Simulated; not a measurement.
# As2Rh2La2, a composed functional: a self-consistent calculation at fixed positions

Program: an electronic-structure code (development build), plane waves with its own PAW datasets. The cell matches entry 1532308 of the Crystallography Open Database, at 0.994 times its volume per atom.

## Input

Lengths are in Å, energies in eV and positions fractional. Keys for the starting density, mixing and convergence are left out.

```yaml
crystal:
  lattice:
    - [0.0, 4.179106, 0.0]
    - [4.179106, 0.0, 0.0]
    - [2.089553, 2.089553, -7.460907]
  atoms:
    - { symbol: As, position: [0.0, 0.0, 0.0] }
    - { symbol: As, position: [0.75, 0.25, 0.5] }
    - { symbol: Rh, position: [0.16511, 0.16511, 0.66978] }
    - { symbol: Rh, position: [0.91511, 0.41511, 0.16978] }
    - { symbol: La, position: [0.5808, 0.5808, 0.8384] }
    - { symbol: La, position: [0.3308, 0.8308, 0.3384] }
kpoints:
  mp_grid: { grid: [3, 3, 2], shift: [0, 0, 0] }
magnetization:
  spin_polarized: false
scf:
  occupations: { method: fermi_dirac }
hamiltonian:
  pseudopotentials: { kind: paw }
  xc:
    exchange: hjs_pbesol
    correlation: pbesol
    exx: { coeff: 0.18, omega: 0.237 }
basis:
  ecutwfc: 420
```

## Result

The hybrid ran on the mesh above. Its free energy and density were then corrected to a 5×5×3 mesh, by adding the change that a PBEsol run showed between the two meshes.

- Free energy: -34721.2894 eV per cell, -5786.8816 eV per atom (its zero depends on the PAW datasets)
- Valence electrons: 86
- k-points at the start of the run: 8
- Spin: not polarised

Electrons near each atom are the smooth valence density's integral over a sphere (radii in Å: As 1.40, Rh 1.40, La 1.40). The spheres may overlap, only waves up to 11 Å⁻¹ are summed, and the values aren't ionic charges.

| Atom | Electrons |
|---|---|
| As 1 | 14.41 |
| As 2 | 14.41 |
| Rh 3 | 16.50 |
| Rh 4 | 16.50 |
| La 5 | 8.17 |
| La 6 | 8.17 |

Long-wave Fourier components of the smooth valence density, as its integral over the cell times exp(-iG·r), in electrons:

| h k l | d, Å | Re | Im |
|---|---|---|---|
| 0 1 0 | 4.024 | 4.91 | -21.6 |
| 0 1 1 | 4.024 | 4.91 | 21.6 |
| 1 0 0 | 4.024 | 21.6 | 4.91 |
| 1 0 1 | 4.024 | 21.6 | -4.91 |
| 0 0 2 | 3.731 | 4.59 | -11.5 |
| 0 1 2 | 3.200 | -5.13 | -2.98 |
| 0 1 -1 | 3.200 | -5.13 | 2.99 |
| 1 0 2 | 3.200 | 2.98 | -5.13 |
| 1 0 -1 | 3.200 | 2.99 | 5.13 |
| 1 1 0 | 2.747 | 12.8 | -23.1 |
| 1 1 2 | 2.747 | 12.8 | 23.1 |
| 1 -1 1 | 2.747 | 12.8 | 23.1 |
| 1 -1 -1 | 2.747 | 12.8 | -23.1 |
| 0 1 3 | 2.429 | 23.8 | 5.50 |

This state isn't known to be the ground state.
